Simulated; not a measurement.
# Tl3Pd3Gd3, r2SCAN: a self-consistent calculation at fixed positions

Program: an electronic-structure code (development build), plane waves with its own PAW datasets. The cell is a slab in vacuum. It was generated, and needn't be a real material.

## Input

Lengths are in Å, energies in eV and positions fractional. Keys for the starting density, mixing and convergence are left out.

```yaml
crystal:
  lattice:
    - [8.057989, 0.0, 0.0]
    - [4.218734, 7.808712, 0.0]
    - [0.0, 0.0, 20.03033751]
  atoms:
    - { symbol: Tl, position: [0.260614, 0.709715, 0.4415141] }
    - { symbol: Tl, position: [0.824109, 0.880489, 0.48152758] }
    - { symbol: Tl, position: [0.07807, 0.069523, 0.52142152] }
    - { symbol: Pd, position: [0.087452, 0.791151, 0.5756437] }
    - { symbol: Pd, position: [0.422687, 0.13363, 0.54805046] }
    - { symbol: Pd, position: [0.672567, 0.651345, 0.42435631] }
    - { symbol: Gd, position: [0.616271, 0.317498, 0.47151808] }
    - { symbol: Gd, position: [0.512574, 0.769228, 0.570424] }
    - { symbol: Gd, position: [0.057247, 0.459932, 0.49547898] }
kpoints:
  mp_grid: { grid: [3, 3, 1], shift: [0.0, 0.0, 0.0] }
magnetization:
  spin_polarized: false
scf:
  occupations: { method: gaussian, width: 0.1113 }
hamiltonian:
  pseudopotentials: { kind: paw }
  xc: r2scan
efield:
  axis: 3
  dipole_correction: true
basis:
  ecutwfc: 500
```

## Result

- Free energy: -83344.7137 eV per cell, -9260.5237 eV per atom (its zero depends on the PAW datasets)
- Energy extrapolated to zero smearing: -83344.6837 eV per cell
- Valence electrons: 147
- k-points at the start of the run: 5
- Spin: not polarised

Electrons near each atom are the smooth valence density's integral over a sphere (radii in Å: Tl 1.40, Pd 1.40, Gd 1.40). The spheres may overlap, only waves up to 11 Å⁻¹ are summed, and the values aren't ionic charges.

| Atom | Electrons |
|---|---|
| Tl 1 | 11.28 |
| Tl 2 | 11.32 |
| Tl 3 | 11.32 |
| Pd 4 | 17.24 |
| Pd 5 | 17.15 |
| Pd 6 | 17.11 |
| Gd 7 | 15.75 |
| Gd 8 | 15.78 |
| Gd 9 | 15.75 |

Long-wave Fourier components of the smooth valence density, as the integral over the cell of the density times exp(-iG·r), in electrons:

| h k l | d, Å | Re | Im |
|---|---|---|---|
| 0 0 1 | 20.030 | -137 | 4.84 |
| 0 0 2 | 10.015 | 110 | -8.26 |
| 0 1 0 | 7.809 | 1.72 | 29.1 |
| 0 1 1 | 7.275 | -2.88 | -10.4 |
| 0 1 -1 | 7.275 | -0.59 | -37.7 |
| 1 1 0 | 7.231 | -0.63 | -1.00 |
| 1 0 0 | 7.090 | -6.57 | -2.17 |
| 1 1 1 | 6.802 | -1.70 | -2.18 |
| 1 1 -1 | 6.802 | 4.08 | 1.59 |
| 1 0 1 | 6.683 | 17.0 | 3.66 |
| 1 0 -1 | 6.683 | -6.89 | 0.26 |
| 0 0 3 | 6.677 | -74.1 | 9.37 |
| 0 1 2 | 6.158 | 3.34 | -14.0 |
| 0 1 -2 | 6.158 | 0.06 | 34.8 |

This state isn't known to be the ground state. Spin polarisation was switched off, and a magnetic state may lie much lower.
